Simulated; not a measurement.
# PbOYb3, PBE: a self-consistent calculation at fixed positions

Program: an electronic-structure code (development build), plane waves with its own PAW datasets. The cell matches entry 1535983 of the Crystallography Open Database, at 0.989 times its volume per atom.

## Input

Lengths are in Å, energies in eV and positions fractional. Keys for the starting density, mixing and convergence are left out.

```yaml
crystal:
  lattice:
    - [4.841135, 0.0, 0.0]
    - [0.0, 4.841135, 0.0]
    - [0.0, 0.0, 4.841135]
  atoms:
    - { symbol: Pb, position: [0.0, 0.0, 0.0] }
    - { symbol: O, position: [0.5, 0.5, 0.5] }
    - { symbol: Yb, position: [0.0, 0.5, 0.5] }
    - { symbol: Yb, position: [0.5, 0.0, 0.5] }
    - { symbol: Yb, position: [0.5, 0.5, 0.0] }
kpoints:
  mp_grid: { grid: [4, 4, 4], shift: [0.5, 0.5, 0.5] }
magnetization:
  spin_polarized: false
scf:
  occupations: { method: fermi_dirac }
  lower_state_search: "off"
hamiltonian:
  pseudopotentials: { kind: paw }
  xc: pbe
basis:
  ecutwfc: 420
```

## Result

- Free energy: -53863.7938 eV per cell, -10772.7588 eV per atom (its zero depends on the PAW datasets)
- Energy extrapolated to zero smearing: -53863.7326 eV per cell
- Valence electrons: 92
- k-points at the start of the run: 4
- Spin: not polarised

Electrons near each atom are the smooth valence density's integral over a sphere (radii in Å: Pb 1.40, O 0.95, Yb 1.40). The spheres may overlap, only waves up to 11 Å⁻¹ are summed, and the values aren't ionic charges.

| Atom | Electrons |
|---|---|
| Pb 1 | 12.16 |
| O 2 | 5.66 |
| Yb 3 | 22.12 |
| Yb 4 | 22.12 |
| Yb 5 | 22.12 |

Long-wave Fourier components of the smooth valence density, as its integral over the cell times exp(-iG·r), in electrons:

| h k l | d, Å | Re | Im |
|---|---|---|---|
| 0 0 1 | 4.841 | -14.8 | 0.00 |
| 0 1 0 | 4.841 | -14.8 | 0.00 |
| 1 0 0 | 4.841 | -14.8 | 0.00 |
| 0 1 1 | 3.423 | -4.31 | 0.00 |
| 0 1 -1 | 3.423 | -4.31 | 0.00 |
| 1 0 1 | 3.423 | -4.31 | 0.00 |
| 1 0 -1 | 3.423 | -4.31 | 0.00 |
| 1 1 0 | 3.423 | -4.31 | 0.00 |
| 1 -1 0 | 3.423 | -4.31 | 0.00 |
| 1 1 1 | 2.795 | 49.9 | 0.00 |
| 1 1 -1 | 2.795 | 49.9 | 0.00 |
| 1 -1 1 | 2.795 | 49.9 | 0.00 |
| 1 -1 -1 | 2.795 | 49.9 | 0.00 |
| 0 0 2 | 2.421 | 52.3 | 0.00 |

This state isn't known to be the ground state.
